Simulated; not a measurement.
# TeGe, LDA with spin-orbit coupling: a self-consistent calculation at fixed positions

Program: an electronic-structure code (development build), plane waves with its own PAW datasets. The cell matches entry 1537615 of the Crystallography Open Database, at 1.059 times its volume per atom.

## Input

Lengths are in Å, energies in eV and positions fractional. Keys for the starting density, mixing and convergence are left out.

```yaml
crystal:
  lattice:
    - [0.0, 3.051118, 3.051118]
    - [3.051118, 0.0, 3.051118]
    - [3.051118, 3.051118, 0.0]
  atoms:
    - { symbol: Te, position: [0.5, 0.5, 0.5] }
    - { symbol: Ge, position: [0.0, 0.0, 0.0] }
kpoints:
  mp_grid: { grid: [5, 5, 5], shift: [0.0, 0.0, 0.0] }
magnetization:
  noncollinear: true
  spin_orbit: true
scf:
  occupations: { method: fermi_dirac }
hamiltonian:
  pseudopotentials: { kind: paw_fr }
  xc: lda
basis:
  ecutwfc: 420
```

## Result

- Free energy: -11045.6539 eV per cell, -5522.8269 eV per atom (its zero depends on the PAW datasets)
- Energy extrapolated to zero smearing: -11045.6509 eV per cell
- Valence electrons: 30
- k-points at the start of the run: 10
- Spin: spinor wavefunctions, with every site's spin moment under 0.01 μB

Electrons near each atom are the smooth valence density's integral over a sphere (radii in Å: Te 1.40, Ge 1.40). The spheres may overlap, only waves up to 11 Å⁻¹ are summed, and the values aren't ionic charges.

| Atom | Electrons |
|---|---|
| Te 1 | 14.05 |
| Ge 2 | 12.45 |

Long-wave Fourier components of the smooth valence density, as its integral over the cell times exp(-iG·r), in electrons:

| h k l | d, Å | Re | Im |
|---|---|---|---|
| 0 1 0 | 3.523 | -0.24 | 0.00 |
| 1 0 0 | 3.523 | -0.24 | 0.00 |
| 0 0 1 | 3.523 | -0.24 | 0.00 |
| 1 1 1 | 3.523 | -0.24 | 0.00 |
| 0 1 1 | 3.051 | 19.2 | 0.00 |
| 1 0 1 | 3.051 | 19.2 | 0.00 |
| 1 1 0 | 3.051 | 19.2 | 0.00 |
| 1 -1 0 | 2.158 | 14.3 | 0.00 |
| 0 1 -1 | 2.158 | 14.3 | 0.00 |
| 1 0 -1 | 2.158 | 14.3 | 0.00 |
| 1 2 1 | 2.158 | 14.3 | 0.00 |
| 2 1 1 | 2.158 | 14.3 | 0.00 |
| 1 1 2 | 2.158 | 14.3 | 0.00 |
| 0 2 1 | 1.840 | 1.52 | 0.00 |

This state isn't known to be the ground state.
